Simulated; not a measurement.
# O8B4S2La2, RPBE: a self-consistent calculation at fixed positions

Program: an electronic-structure code (development build), plane waves with its own PAW datasets. The cell is a known structure type with other elements put in, at an estimated volume, with no exact symmetry. It was generated, and needn't be a real material.

## Input

Lengths are in Å, energies in eV and positions fractional. Keys for the starting density, mixing and convergence are left out.

```yaml
crystal:
  lattice:
    - [4.22168653, 0.06488078, 0.0065649]
    - [2.12424344, 6.28503403, -0.0096957]
    - [0.13881873, 1.12744798, 8.0605545]
  atoms:
    - { symbol: O, position: [0.53962, 0.637131, 0.189303] }
    - { symbol: O, position: [0.506853, 0.362821, 0.814102] }
    - { symbol: B, position: [0.440015, 0.428219, 0.162828] }
    - { symbol: B, position: [0.492296, 0.591184, 0.797245] }
    - { symbol: O, position: [0.65262, 0.225863, 0.213484] }
    - { symbol: O, position: [0.3638, 0.777925, 0.80074] }
    - { symbol: B, position: [0.848893, 0.641344, 0.154393] }
    - { symbol: B, position: [0.171993, 0.359089, 0.853051] }
    - { symbol: O, position: [0.113838, 0.464094, 0.167926] }
    - { symbol: O, position: [0.875747, 0.539931, 0.804064] }
    - { symbol: O, position: [0.835999, 0.872238, 0.086332] }
    - { symbol: O, position: [0.16947, 0.157479, 0.922989] }
    - { symbol: S, position: [0.86553, 0.806537, 0.460125] }
    - { symbol: S, position: [0.108443, 0.190474, 0.538901] }
    - { symbol: La, position: [0.22059, 0.023625, 0.230513] }
    - { symbol: La, position: [0.782009, 0.986293, 0.75571] }
kpoints:
  mp_grid: { grid: [5, 3, 3], shift: [0.0, 0.0, 0.5] }
magnetization:
  spin_polarized: false
scf:
  occupations: { method: fermi_dirac }
  lower_state_search: "off"
hamiltonian:
  pseudopotentials: { kind: paw }
  xc: rpbe
basis:
  ecutwfc: 420
```

## Result

- Free energy: -19525.7248 eV per cell, -1220.3578 eV per atom (its zero depends on the PAW datasets)
- Energy extrapolated to zero smearing: -19525.6143 eV per cell
- Valence electrons: 94
- k-points at the start of the run: 23
- Spin: not polarised

Electrons near each atom are the smooth valence density's integral over a sphere (radii in Å: O 0.95, B 1.15, S 1.32, La 1.40). The spheres may overlap, only waves up to 11 Å⁻¹ are summed, and the values aren't ionic charges.

| Atom | Electrons |
|---|---|
| O 1 | 5.95 |
| O 2 | 5.93 |
| B 3 | 4.93 |
| B 4 | 5.40 |
| O 5 | 5.89 |
| O 6 | 6.07 |
| B 7 | 5.19 |
| B 8 | 4.82 |
| O 9 | 6.16 |
| O 10 | 5.91 |
| O 11 | 5.72 |
| O 12 | 5.84 |
| S 13 | 5.15 |
| S 14 | 5.19 |
| La 15 | 8.20 |
| La 16 | 8.19 |

Long-wave Fourier components of the smooth valence density, as its integral over the cell times exp(-iG·r), in electrons:

| h k l | d, Å | Re | Im |
|---|---|---|---|
| 0 0 1 | 8.063 | 18.6 | 0.16 |
| 0 1 0 | 6.193 | 3.82 | -0.80 |
| 0 1 1 | 5.271 | -5.48 | -1.56 |
| 0 1 -1 | 4.617 | -5.34 | 0.04 |
| 0 0 2 | 4.031 | -25.6 | -2.00 |
| 1 1 0 | 4.013 | -2.72 | -0.83 |
| 1 0 0 | 3.977 | 2.59 | 1.66 |
| 1 1 1 | 3.685 | -0.19 | 0.93 |
| 0 1 2 | 3.611 | 9.86 | -1.05 |
| 1 0 -1 | 3.605 | -2.02 | -0.91 |
| 1 0 1 | 3.530 | -3.45 | -2.17 |
| 1 1 -1 | 3.508 | -2.29 | -0.72 |
| 0 1 -2 | 3.186 | 3.87 | -0.76 |
| 0 2 0 | 3.097 | 0.72 | -0.40 |

This state isn't known to be the ground state.
